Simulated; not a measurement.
# TaCr4, r2SCAN: a self-consistent calculation at fixed positions

Program: an electronic-structure code (development build), plane waves with its own PAW datasets. The cell is a crystal's, with a point defect. It was generated, and needn't be a real material.

## Input

Lengths are in Å, energies in eV and positions fractional. Keys for the starting density, mixing and convergence are left out.

```yaml
crystal:
  lattice:
    - [0.003592, 3.447383, 3.42186]
    - [3.470087, -0.032629, 3.458081]
    - [3.483209, 3.496727, -0.045751]
  atoms:
    - { symbol: Ta, position: [0.069816, 0.985351, 0.01955] }
    - { symbol: Cr, position: [0.580313, 0.678797, 0.597812] }
    - { symbol: Cr, position: [0.168515, 0.559046, 0.630363] }
    - { symbol: Cr, position: [0.653834, 0.570851, 0.121998] }
    - { symbol: Cr, position: [0.590823, 0.121862, 0.679253] }
kpoints:
  mp_grid: { grid: [5, 5, 5], shift: [0.0, 0.5, 0.5] }
magnetization:
  spin_polarized: false
scf:
  occupations: { method: gaussian, width: 0.0388 }
  lower_state_search: "off"
hamiltonian:
  pseudopotentials: { kind: paw }
  xc: r2scan
basis:
  ecutwfc: 500
```

## Result

- Free energy: -23468.2463 eV per cell, -4693.6493 eV per atom (its zero depends on the PAW datasets)
- Energy extrapolated to zero smearing: -23468.2437 eV per cell
- Valence electrons: 69
- k-points at the start of the run: 63
- Spin: not polarised

Electrons near each atom are the smooth valence density's integral over a sphere (radii in Å: Ta 1.40, Cr 1.40). The spheres may overlap, only waves up to 11 Å⁻¹ are summed, and the values aren't ionic charges.

| Atom | Electrons |
|---|---|
| Ta 1 | 11.20 |
| Cr 2 | 13.69 |
| Cr 3 | 13.99 |
| Cr 4 | 13.70 |
| Cr 5 | 13.93 |

Long-wave Fourier components of the smooth valence density, as its integral over the cell times exp(-iG·r), in electrons:

| h k l | d, Å | Re | Im |
|---|---|---|---|
| 0 0 1 | 4.054 | -4.71 | 15.7 |
| 0 1 0 | 4.034 | -8.47 | 11.8 |
| 1 1 1 | 3.984 | -7.19 | -19.8 |
| 1 0 0 | 3.978 | -12.0 | 6.87 |
| 1 0 1 | 3.488 | 14.5 | -3.62 |
| 0 1 1 | 3.475 | 9.33 | -0.50 |
| 1 1 0 | 3.462 | 4.27 | -2.85 |
| 0 1 -1 | 2.486 | 4.16 | -4.70 |
| 1 1 2 | 2.467 | 4.11 | -9.55 |
| 1 0 -1 | 2.456 | 3.86 | 7.13 |
| 1 -1 0 | 2.456 | 3.76 | 1.73 |
| 1 2 1 | 2.449 | 2.87 | 8.53 |
| 2 1 1 | 2.429 | 3.81 | -4.62 |
| 1 0 2 | 2.118 | 10.1 | 8.02 |

This state isn't known to be the ground state.
